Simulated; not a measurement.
# AuBr, a composed functional: a self-consistent calculation at fixed positions

Program: an electronic-structure code (development build), plane waves with its own PAW datasets. The cell is a known structure type with other elements put in, then strained and with its atoms displaced. It was generated, and needn't be a real material.

## Input

Lengths are in Å, energies in eV and positions fractional. Keys for the starting density, mixing and convergence are left out.

```yaml
crystal:
  lattice:
    - [0.095488, 2.83887, 2.934114]
    - [2.886439, 0.037471, 2.992131]
    - [2.866035, 2.876483, 0.057875]
  atoms:
    - { symbol: Au, position: [0.988203, 0.99459, 0.995711] }
    - { symbol: Br, position: [0.465496, 0.542336, 0.467488] }
kpoints:
  mp_grid: { grid: [6, 5, 6], shift: [0.5, 0.0, 0.5] }
magnetization:
  spin_polarized: false
scf:
  occupations: { method: gaussian, width: 0.0205 }
  lower_state_search: "off"
hamiltonian:
  pseudopotentials: { kind: paw }
  xc:
    exchange: { pbe: { weight: 1.0, kappa: 0.487, mu: 0.1227 } }
    correlation: pbesol
basis:
  ecutwfc: 420
```

## Result

- Free energy: -15732.8346 eV per cell, -7866.4173 eV per atom (its zero depends on the PAW datasets)
- Energy extrapolated to zero smearing: -15732.8344 eV per cell
- Valence electrons: 26
- k-points at the start of the run: 90
- Spin: not polarised

Electrons near each atom are the smooth valence density's integral over a sphere (radii in Å: Au 1.40, Br 1.40). The spheres may overlap, only waves up to 11 Å⁻¹ are summed, and the values aren't ionic charges.

| Atom | Electrons |
|---|---|
| Au 1 | 17.66 |
| Br 2 | 6.00 |

Long-wave Fourier components of the smooth valence density, as its integral over the cell times exp(-iG·r), in electrons:

| h k l | d, Å | Re | Im |
|---|---|---|---|
| 1 1 1 | 3.383 | 9.41 | 1.21 |
| 0 1 0 | 3.323 | 9.53 | 1.30 |
| 0 0 1 | 3.295 | 9.45 | -0.32 |
| 1 0 0 | 3.235 | 9.35 | 0.24 |
| 1 1 0 | 2.932 | 14.0 | 1.11 |
| 1 0 1 | 2.838 | 13.4 | 2.13 |
| 0 1 1 | 2.826 | 13.6 | 0.53 |
| 1 2 1 | 2.077 | 8.39 | 1.18 |
| 0 1 -1 | 2.040 | 8.10 | -0.32 |
| 2 1 1 | 2.038 | 7.97 | 1.82 |
| 1 1 2 | 2.030 | 7.99 | 1.47 |
| 1 0 -1 | 1.995 | 7.81 | 0.34 |
| 1 -1 0 | 1.977 | 7.60 | 0.60 |
| 2 2 1 | 1.781 | 5.26 | 1.34 |

This state isn't known to be the ground state.
